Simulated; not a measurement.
# SbNaF6, BLYP: a self-consistent calculation at fixed positions

Program: an electronic-structure code (development build), plane waves with its own PAW datasets. The cell is strained, with displaced atoms. It was generated, and needn't be a real material.

## Input

Lengths are in Å, energies in eV and positions fractional. Keys for the starting density, mixing and convergence are left out.

```yaml
crystal:
  lattice:
    - [-0.003503, 4.21903, 4.236888]
    - [4.229062, -0.001594, 4.234978]
    - [4.2413, 4.229359, -0.013832]
  atoms:
    - { symbol: Sb, position: [0.017105, 0.97723, 0.993897] }
    - { symbol: Na, position: [0.50904, 0.481632, 0.510876] }
    - { symbol: F, position: [0.785554, 0.236723, 0.214358] }
    - { symbol: F, position: [0.202592, 0.779189, 0.234491] }
    - { symbol: F, position: [0.25101, 0.76184, 0.772877] }
    - { symbol: F, position: [0.760366, 0.222593, 0.788199] }
    - { symbol: F, position: [0.234333, 0.228214, 0.781257] }
    - { symbol: F, position: [0.781391, 0.780239, 0.211244] }
kpoints:
  mp_grid: { grid: [4, 4, 4], shift: [0.0, 0.0, 0.5] }
magnetization:
  spin_polarized: false
scf:
  occupations: { method: fermi_dirac }
  lower_state_search: "off"
hamiltonian:
  pseudopotentials: { kind: paw }
  xc: blyp
basis:
  ecutwfc: 420
```

## Result

- Free energy: -12858.3870 eV per cell, -1607.2984 eV per atom (its zero depends on the PAW datasets)
- Energy extrapolated to zero smearing: -12858.3870 eV per cell
- Valence electrons: 66
- k-points at the start of the run: 32
- Spin: not polarised

Electrons near each atom are the smooth valence density's integral over a sphere (radii in Å: Sb 1.40, Na 1.40, F 0.96). The spheres may overlap, only waves up to 11 Å⁻¹ are summed, and the values aren't ionic charges.

| Atom | Electrons |
|---|---|
| Sb 1 | 14.26 |
| Na 2 | 8.31 |
| F 3 | 6.69 |
| F 4 | 6.79 |
| F 5 | 6.76 |
| F 6 | 6.71 |
| F 7 | 6.70 |
| F 8 | 6.77 |

Long-wave Fourier components of the smooth valence density, as its integral over the cell times exp(-iG·r), in electrons:

| h k l | d, Å | Re | Im |
|---|---|---|---|
| 0 0 1 | 4.904 | 11.1 | 0.94 |
| 1 0 0 | 4.888 | 9.24 | -0.68 |
| 0 1 0 | 4.885 | 9.03 | 0.52 |
| 1 1 1 | 4.883 | 9.02 | 0.71 |
| 1 1 0 | 4.243 | 31.0 | 1.72 |
| 0 1 1 | 4.237 | 30.7 | 0.70 |
| 1 0 1 | 4.225 | 31.1 | -3.44 |
| 1 0 -1 | 3.004 | 5.36 | 3.24 |
| 0 1 -1 | 2.998 | 5.56 | 1.58 |
| 1 1 2 | 2.995 | 5.38 | 0.77 |
| 1 2 1 | 2.993 | 4.73 | 4.49 |
| 2 1 1 | 2.990 | 5.24 | -3.25 |
| 1 -1 0 | 2.989 | 4.94 | -3.51 |
| 1 1 -1 | 2.562 | 0.14 | -0.32 |

This state isn't known to be the ground state.
